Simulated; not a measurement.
# PdO2Ag2, a composed functional +U: a self-consistent calculation at fixed positions

Program: an electronic-structure code (development build), plane waves with its own PAW datasets. The cell is strained, with displaced atoms. It was generated, and needn't be a real material.

## Input

Lengths are in Å, energies in eV and positions fractional. Keys for the starting density, mixing and convergence are left out.

```yaml
crystal:
  lattice:
    - [-0.019483, 2.971972, 0.035523]
    - [4.566211, -0.029505, 0.019215]
    - [2.252488, 1.412792, -5.001333]
  atoms:
    - { symbol: Pd, position: [0.942334, 0.984189, 0.012675] }
    - { symbol: O, position: [0.379536, 0.829556, 0.287914] }
    - { symbol: O, position: [0.682544, 0.115679, 0.747698] }
    - { symbol: Ag, position: [0.33594, 0.349113, 0.321479] }
    - { symbol: Ag, position: [0.616205, 0.661491, 0.702614] }
kpoints:
  mp_grid: { grid: [6, 4, 4], shift: [0.0, 0.0, 0.5] }
magnetization:
  spin_polarized: false
scf:
  occupations: { method: fermi_dirac }
  lower_state_search: "off"
hamiltonian:
  pseudopotentials: { kind: paw }
  xc: { exchange: r2scan, correlation: pbe }
  hubbard:
    projectors: all-electron-ortho-atomic
    sites:
      - { species: Ag, l: d, u_eff: 6.36 }
      - { species: O, l: p, u_eff: 3.58 }
basis:
  ecutwfc: 500
```

## Result

- Free energy: -23321.7852 eV per cell, -4664.3570 eV per atom (its zero depends on the PAW datasets)
- Energy extrapolated to zero smearing: -23321.7847 eV per cell
- Valence electrons: 68
- k-points at the start of the run: 48
- Spin: not polarised

Electrons near each atom are the smooth valence density's integral over a sphere (radii in Å: Pd 1.40, O 0.95, Ag 1.40). The spheres may overlap, only waves up to 11 Å⁻¹ are summed, and the values aren't ionic charges.

| Atom | Electrons |
|---|---|
| Pd 1 | 17.99 |
| O 2 | 5.76 |
| O 3 | 5.83 |
| Ag 4 | 18.01 |
| Ag 5 | 17.99 |

Eigenvalues of the Hubbard occupation matrices (for one spin):

- O 2 2p: 0.82 0.89 0.90
- O 3 2p: 0.79 0.89 0.90
- Ag 4 4d: 0.98 0.99 1.00 1.00 1.00
- Ag 5 4d: 0.98 0.99 1.00 1.00 1.00

Long-wave Fourier components of the smooth valence density, as its integral over the cell times exp(-iG·r), in electrons:

| h k l | d, Å | Re | Im |
|---|---|---|---|
| 0 0 1 | 5.027 | 1.91 | -0.17 |
| 0 1 0 | 4.171 | 3.47 | 3.07 |
| 0 1 1 | 4.144 | 4.02 | 2.58 |
| 1 0 0 | 2.868 | -9.98 | 2.61 |
| 1 0 1 | 2.831 | -7.22 | 4.12 |
| 0 1 -1 | 2.713 | 26.5 | 0.87 |
| 0 1 2 | 2.691 | 26.1 | -4.45 |
| 0 0 2 | 2.514 | -13.6 | 2.53 |
| 1 -1 0 | 2.505 | 23.6 | 9.34 |
| 1 1 1 | 2.475 | 23.0 | 5.56 |
| 0 2 1 | 2.283 | 35.3 | -0.22 |
| 1 -1 -1 | 2.256 | 4.38 | 1.25 |
| 1 0 -1 | 2.250 | 32.3 | 7.43 |
| 1 1 0 | 2.243 | 4.18 | 3.16 |

This state isn't known to be the ground state.
